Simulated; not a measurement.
# TbPd3, r2SCAN +U: a self-consistent calculation at fixed positions

Program: an electronic-structure code (development build), plane waves with its own PAW datasets. The cell matches entry 1537929 of the Crystallography Open Database, at 1.014 times its volume per atom.

## Input

Lengths are in Å, energies in eV and positions fractional. Keys for the starting density, mixing and convergence are left out.

```yaml
crystal:
  lattice:
    - [4.09352524, 0.0, 0.0]
    - [0.0, 4.09352524, 0.0]
    - [0.0, 0.0, 4.09352524]
  atoms:
    - { symbol: Tb, position: [0.0, 0.0, 0.0] }
    - { symbol: Pd, position: [0.0, 0.5, 0.5] }
    - { symbol: Pd, position: [0.5, 0.0, 0.5] }
    - { symbol: Pd, position: [0.5, 0.5, 0.0] }
kpoints:
  mp_grid: { grid: [5, 5, 5], shift: [0.0, 0.0, 0.0] }
magnetization:
  spin_polarized: true
scf:
  occupations: { method: gaussian, width: 0.0316 }
hamiltonian:
  pseudopotentials: { kind: paw }
  xc: r2scan
  hubbard:
    projectors: all-electron-ortho-atomic
    sites: [{ species: Tb, l: f, u_eff: 4.63 }]
basis:
  ecutwfc: 500
```

## Result

- Free energy: -30917.4782 eV per cell, -7729.3696 eV per atom (its zero depends on the PAW datasets)
- Energy extrapolated to zero smearing: -30917.4770 eV per cell
- Valence electrons: 73
- k-points at the start of the run: 63 (the crystal's symmetry wasn't imposed)
- Spin: collinear
- Total spin moment of the cell: about 6.2 μB

Electrons near each atom are the smooth valence density's integral over a sphere (radii in Å: Tb 1.40, Pd 1.40). The spheres may overlap, only waves up to 11 Å⁻¹ are summed, and the values aren't ionic charges. The spin moments are the program's own, from other spheres that don't overlap.

| Atom | Electrons | Spin moment, μB |
|---|---|---|
| Tb 1 | 16.87 | 6.09 |
| Pd 2 | 17.39 | -0.05 |
| Pd 3 | 17.39 | -0.05 |
| Pd 4 | 17.39 | -0.05 |

Eigenvalues of the Hubbard occupation matrices (spin up; spin down):

- Tb 1 4f: 1.00 1.00 1.00 1.00 1.00 1.00 1.00; 0.01 0.01 0.01 0.01 0.01 0.01 1.00

Long-wave Fourier components of the smooth valence density, as its integral over the cell times exp(-iG·r), in electrons:

| h k l | d, Å | Re | Im |
|---|---|---|---|
| 0 0 1 | 4.093 | -0.16 | 0.00 |
| 0 1 0 | 4.093 | -0.16 | 0.00 |
| 1 0 0 | 4.093 | -0.16 | 0.00 |
| 0 1 1 | 2.895 | -0.18 | 0.00 |
| 0 1 -1 | 2.895 | -0.18 | 0.00 |
| 1 0 1 | 2.895 | -0.19 | 0.00 |
| 1 0 -1 | 2.895 | -0.19 | 0.00 |
| 1 1 0 | 2.895 | -0.18 | 0.00 |
| 1 -1 0 | 2.895 | -0.18 | 0.00 |
| 1 1 1 | 2.363 | 37.0 | 0.00 |
| 1 1 -1 | 2.363 | 37.0 | 0.00 |
| 1 -1 1 | 2.363 | 37.0 | 0.00 |
| 1 -1 -1 | 2.363 | 37.0 | 0.00 |
| 0 0 2 | 2.047 | 30.8 | 0.00 |

This state isn't known to be the ground state. An open f shell has many self-consistent states, and a run often ends in a higher one.
